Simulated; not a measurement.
# ThGe, a composed functional: a self-consistent calculation at fixed positions

Program: an electronic-structure code (development build), plane waves with its own PAW datasets. The cell matches entry 1539175 of the Crystallography Open Database, at 1.042 times its volume per atom.

## Input

Lengths are in Å, energies in eV and positions fractional. Keys for the starting density, mixing and convergence are left out.

```yaml
crystal:
  lattice:
    - [0.0, 3.058649, 3.058649]
    - [3.058649, 0.0, 3.058649]
    - [3.058649, 3.058649, 0.0]
  atoms:
    - { symbol: Th, position: [0.5, 0.5, 0.5] }
    - { symbol: Ge, position: [0.0, 0.0, 0.0] }
kpoints:
  mp_grid: { grid: [3, 3, 3], shift: [0, 0, 0] }
magnetization:
  spin_polarized: false
scf:
  occupations: { method: fermi_dirac }
hamiltonian:
  pseudopotentials: { kind: paw }
  xc:
    exchange: pbe
    correlation: pbe
    exx: { coeff: 0.42, omega: 0.331 }
basis:
  ecutwfc: 420
```

## Result

The hybrid ran on the mesh above. Its free energy and density were then corrected to a 5×5×5 mesh, by adding the change that a PBE run showed between the two meshes.

- Free energy: -17535.9449 eV per cell, -8767.9725 eV per atom (its zero depends on the PAW datasets)
- Valence electrons: 26
- k-points at the start of the run: 4
- Spin: not polarised

Electrons near each atom are the smooth valence density's integral over a sphere (radii in Å: Th 1.40, Ge 1.40). The spheres may overlap, only waves up to 11 Å⁻¹ are summed, and the values aren't ionic charges.

| Atom | Electrons |
|---|---|
| Th 1 | 8.37 |
| Ge 2 | 13.05 |

Long-wave Fourier components of the smooth valence density, as its integral over the cell times exp(-iG·r), in electrons:

| h k l | d, Å | Re | Im |
|---|---|---|---|
| 0 0 1 | 3.532 | 5.66 | 0.00 |
| 0 1 0 | 3.532 | 5.66 | 0.00 |
| 1 0 0 | 3.532 | 5.66 | 0.00 |
| 1 1 1 | 3.532 | 5.66 | 0.00 |
| 0 1 1 | 3.059 | 13.6 | 0.00 |
| 1 0 1 | 3.059 | 13.6 | 0.00 |
| 1 1 0 | 3.059 | 13.6 | 0.00 |
| 0 1 -1 | 2.163 | 9.18 | 0.00 |
| 1 0 -1 | 2.163 | 9.18 | 0.00 |
| 1 1 2 | 2.163 | 9.18 | 0.00 |
| 1 2 1 | 2.163 | 9.18 | 0.00 |
| 1 -1 0 | 2.163 | 9.18 | 0.00 |
| 2 1 1 | 2.163 | 9.18 | 0.00 |
| 1 1 -1 | 1.844 | 6.12 | 0.00 |

This state isn't known to be the ground state.
